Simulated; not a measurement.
# Ag3BO, PBE: a self-consistent calculation at fixed positions

Program: an electronic-structure code (development build), plane waves with its own PAW datasets. The cell is a known structure type with other elements put in, at an estimated volume. It was generated, and needn't be a real material.

## Input

Lengths are in Å, energies in eV and positions fractional. Keys for the starting density, mixing and convergence are left out.

```yaml
crystal:
  lattice:
    - [3.78249, 0.0, 0.0]
    - [0.0, 3.78249, 0.0]
    - [0.0, 0.0, 4.791785]
  atoms:
    - { symbol: Ag, position: [0.0, 0.5, 0.5] }
    - { symbol: Ag, position: [0.5, 0.0, 0.5] }
    - { symbol: B, position: [0.5, 0.5, 0.665] }
    - { symbol: O, position: [0.0, 0.0, 0.0] }
    - { symbol: Ag, position: [0.5, 0.5, 0.1076] }
kpoints:
  mp_grid: { grid: [5, 5, 4], shift: [0.0, 0.0, 0.5] }
magnetization:
  spin_polarized: false
scf:
  occupations: { method: fermi_dirac }
  lower_state_search: "off"
hamiltonian:
  pseudopotentials: { kind: paw }
  xc: pbe
basis:
  ecutwfc: 420
```

## Result

- Free energy: -23487.8737 eV per cell, -4697.5747 eV per atom (its zero depends on the PAW datasets)
- Energy extrapolated to zero smearing: -23487.8430 eV per cell
- Valence electrons: 66
- k-points at the start of the run: 12
- Spin: not polarised

Electrons near each atom are the smooth valence density's integral over a sphere (radii in Å: Ag 1.40, B 1.15, O 0.95). The spheres may overlap, only waves up to 11 Å⁻¹ are summed, and the values aren't ionic charges.

| Atom | Electrons |
|---|---|
| Ag 1 | 18.50 |
| Ag 2 | 18.50 |
| B 3 | 3.21 |
| O 4 | 5.31 |
| Ag 5 | 18.14 |

Long-wave Fourier components of the smooth valence density, as its integral over the cell times exp(-iG·r), in electrons:

| h k l | d, Å | Re | Im |
|---|---|---|---|
| 0 0 1 | 4.792 | -15.1 | -8.07 |
| 0 1 0 | 3.783 | -11.2 | 0.00 |
| 1 0 0 | 3.783 | -11.2 | 0.00 |
| 0 1 1 | 2.969 | -4.64 | 6.69 |
| 0 1 -1 | 2.969 | -4.64 | -6.69 |
| 1 0 1 | 2.969 | -4.64 | 6.69 |
| 1 0 -1 | 2.969 | -4.64 | -6.69 |
| 1 1 0 | 2.675 | -6.26 | 0.00 |
| 1 -1 0 | 2.675 | -6.26 | 0.00 |
| 0 0 2 | 2.396 | 26.1 | -10.9 |
| 1 1 1 | 2.335 | 31.1 | -5.66 |
| 1 1 -1 | 2.335 | 31.1 | 5.66 |
| 1 -1 1 | 2.335 | 31.1 | -5.66 |
| 1 -1 -1 | 2.335 | 31.1 | 5.66 |

This state isn't known to be the ground state.
